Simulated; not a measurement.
# La2S2F2, PBE: a self-consistent calculation at fixed positions

Program: an electronic-structure code (development build), plane waves with its own PAW datasets. The cell is strained, with displaced atoms. It was generated, and needn't be a real material.

## Input

Lengths are in Å, energies in eV and positions fractional. Keys for the starting density, mixing and convergence are left out.

```yaml
crystal:
  lattice:
    - [4.276966, 0.085707, 0.038081]
    - [0.085707, 4.024171, -0.075407]
    - [0.065958, -0.13061, 7.185394]
  atoms:
    - { symbol: La, position: [0.182311, 0.23843, 0.238703] }
    - { symbol: La, position: [0.76492, 0.710047, 0.773152] }
    - { symbol: S, position: [0.273443, 0.193947, 0.645862] }
    - { symbol: S, position: [0.728881, 0.740893, 0.362219] }
    - { symbol: F, position: [0.844826, 0.275504, 0.038128] }
    - { symbol: F, position: [0.217081, 0.780152, 0.949728] }
kpoints:
  mp_grid: { grid: [4, 5, 3], shift: [0.5, 0.5, 0.5] }
magnetization:
  spin_polarized: false
scf:
  occupations: { method: fermi_dirac }
  lower_state_search: "off"
hamiltonian:
  pseudopotentials: { kind: paw }
  xc: pbe
basis:
  ecutwfc: 420
```

## Result

- Free energy: -15932.5834 eV per cell, -2655.4306 eV per atom (its zero depends on the PAW datasets)
- Energy extrapolated to zero smearing: -15932.5834 eV per cell
- Valence electrons: 48
- k-points at the start of the run: 30
- Spin: not polarised

Electrons near each atom are the smooth valence density's integral over a sphere (radii in Å: La 1.40, S 1.32, F 0.96). The spheres may overlap, only waves up to 11 Å⁻¹ are summed, and the values aren't ionic charges.

| Atom | Electrons |
|---|---|
| La 1 | 8.26 |
| La 2 | 8.10 |
| S 3 | 5.34 |
| S 4 | 5.36 |
| F 5 | 6.77 |
| F 6 | 6.71 |

Long-wave Fourier components of the smooth valence density, as its integral over the cell times exp(-iG·r), in electrons:

| h k l | d, Å | Re | Im |
|---|---|---|---|
| 0 0 1 | 7.181 | 8.08 | 0.60 |
| 1 0 0 | 4.274 | 6.90 | -0.48 |
| 0 1 0 | 4.020 | 0.26 | 0.03 |
| 1 0 1 | 3.704 | 3.82 | -2.73 |
| 1 0 -1 | 3.642 | 6.77 | 1.67 |
| 0 0 2 | 3.590 | -1.62 | 1.62 |
| 0 1 -1 | 3.565 | 7.41 | -0.06 |
| 0 1 1 | 3.453 | -8.37 | 0.03 |
| 1 1 0 | 2.991 | -3.28 | -7.27 |
| 1 -1 0 | 2.869 | 1.84 | -0.79 |
| 1 0 2 | 2.775 | 1.11 | -1.08 |
| 1 1 -1 | 2.775 | 12.8 | -3.44 |
| 1 1 1 | 2.747 | 8.80 | -2.76 |
| 0 1 -2 | 2.729 | 11.4 | 0.17 |

This state isn't known to be the ground state.
